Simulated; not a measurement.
# Sn2Se8Cu4Hg2, LDA: a self-consistent calculation at fixed positions

Program: an electronic-structure code (development build), plane waves with its own PAW datasets. The cell is a slab in vacuum. It was generated, and needn't be a real material.

## Input

Lengths are in Å, energies in eV and positions fractional. Keys for the starting density, mixing and convergence are left out.

```yaml
crystal:
  lattice:
    - [5.933413, 0.0, 0.0]
    - [2.919386, -10.56731, 0.0]
    - [0.0, 0.0, 22.83910651]
  atoms:
    - { symbol: Sn, position: [0.506284, 0.038691, 0.37216868] }
    - { symbol: Sn, position: [0.245877, 0.531033, 0.51401166] }
    - { symbol: Se, position: [0.348591, 0.832386, 0.40048251] }
    - { symbol: Se, position: [0.112543, 0.331757, 0.52830928] }
    - { symbol: Se, position: [0.490609, 0.479888, 0.42520847] }
    - { symbol: Se, position: [0.293694, 0.960247, 0.56267394] }
    - { symbol: Se, position: [0.690763, 0.098694, 0.45741965] }
    - { symbol: Se, position: [0.486782, 0.571955, 0.60139942] }
    - { symbol: Se, position: [0.917928, 0.714725, 0.48715194] }
    - { symbol: Se, position: [0.667784, 0.221144, 0.62783133] }
    - { symbol: Cu, position: [0.641091, 0.665661, 0.40465065] }
    - { symbol: Cu, position: [0.435059, 0.147465, 0.54093813] }
    - { symbol: Cu, position: [0.013895, 0.922981, 0.47782272] }
    - { symbol: Cu, position: [0.836154, 0.383605, 0.61359211] }
    - { symbol: Hg, position: [0.845438, 0.287929, 0.44091848] }
    - { symbol: Hg, position: [0.607492, 0.78313, 0.58132328] }
kpoints:
  mp_grid: { grid: [3, 2, 1], shift: [0.0, 0.5, 0.0] }
magnetization:
  spin_polarized: false
scf:
  occupations: { method: fermi_dirac, width: 0.1249 }
  lower_state_search: "off"
hamiltonian:
  pseudopotentials: { kind: paw }
  xc: lda
efield:
  axis: 3
  dipole_correction: true
basis:
  ecutwfc: 420
```

## Result

- Free energy: -108088.0005 eV per cell, -6755.5000 eV per atom (its zero depends on the PAW datasets)
- Energy extrapolated to zero smearing: -108087.7466 eV per cell
- Valence electrons: 272
- k-points at the start of the run: 3
- Spin: not polarised

Electrons near each atom are the smooth valence density's integral over a sphere (radii in Å: Sn 1.40, Se 1.40, Cu 1.40, Hg 1.40). The spheres may overlap, only waves up to 11 Å⁻¹ are summed, and the values aren't ionic charges.

| Atom | Electrons |
|---|---|
| Sn 1 | 12.18 |
| Sn 2 | 12.42 |
| Se 3 | 15.06 |
| Se 4 | 15.07 |
| Se 5 | 15.08 |
| Se 6 | 15.04 |
| Se 7 | 15.23 |
| Se 8 | 14.99 |
| Se 9 | 15.03 |
| Se 10 | 14.81 |
| Cu 11 | 18.52 |
| Cu 12 | 18.48 |
| Cu 13 | 18.37 |
| Cu 14 | 18.40 |
| Hg 15 | 18.62 |
| Hg 16 | 18.64 |

Long-wave Fourier components of the smooth valence density, as its integral over the cell times exp(-iG·r), in electrons:

| h k l | d, Å | Re | Im |
|---|---|---|---|
| 0 0 1 | 22.839 | -238 | 5.53 |
| 0 0 2 | 11.420 | 152 | -6.65 |
| 0 1 0 | 10.567 | 1.52 | -3.56 |
| 0 1 1 | 9.591 | 14.9 | -10.3 |
| 0 1 -1 | 9.591 | -20.0 | 14.1 |
| 0 1 2 | 7.756 | -18.4 | 16.1 |
| 0 1 -2 | 7.756 | 30.2 | -14.1 |
| 0 0 3 | 7.613 | -52.4 | 1.76 |
| 0 1 3 | 6.177 | 5.48 | -6.81 |
| 0 1 -3 | 6.177 | -28.6 | 5.55 |
| 1 0 0 | 5.719 | -45.4 | 29.8 |
| 0 0 4 | 5.710 | -23.4 | 6.75 |
| 1 1 0 | 5.706 | 11.7 | -28.3 |
| 1 0 1 | 5.548 | 28.3 | -18.6 |

This state isn't known to be the ground state.
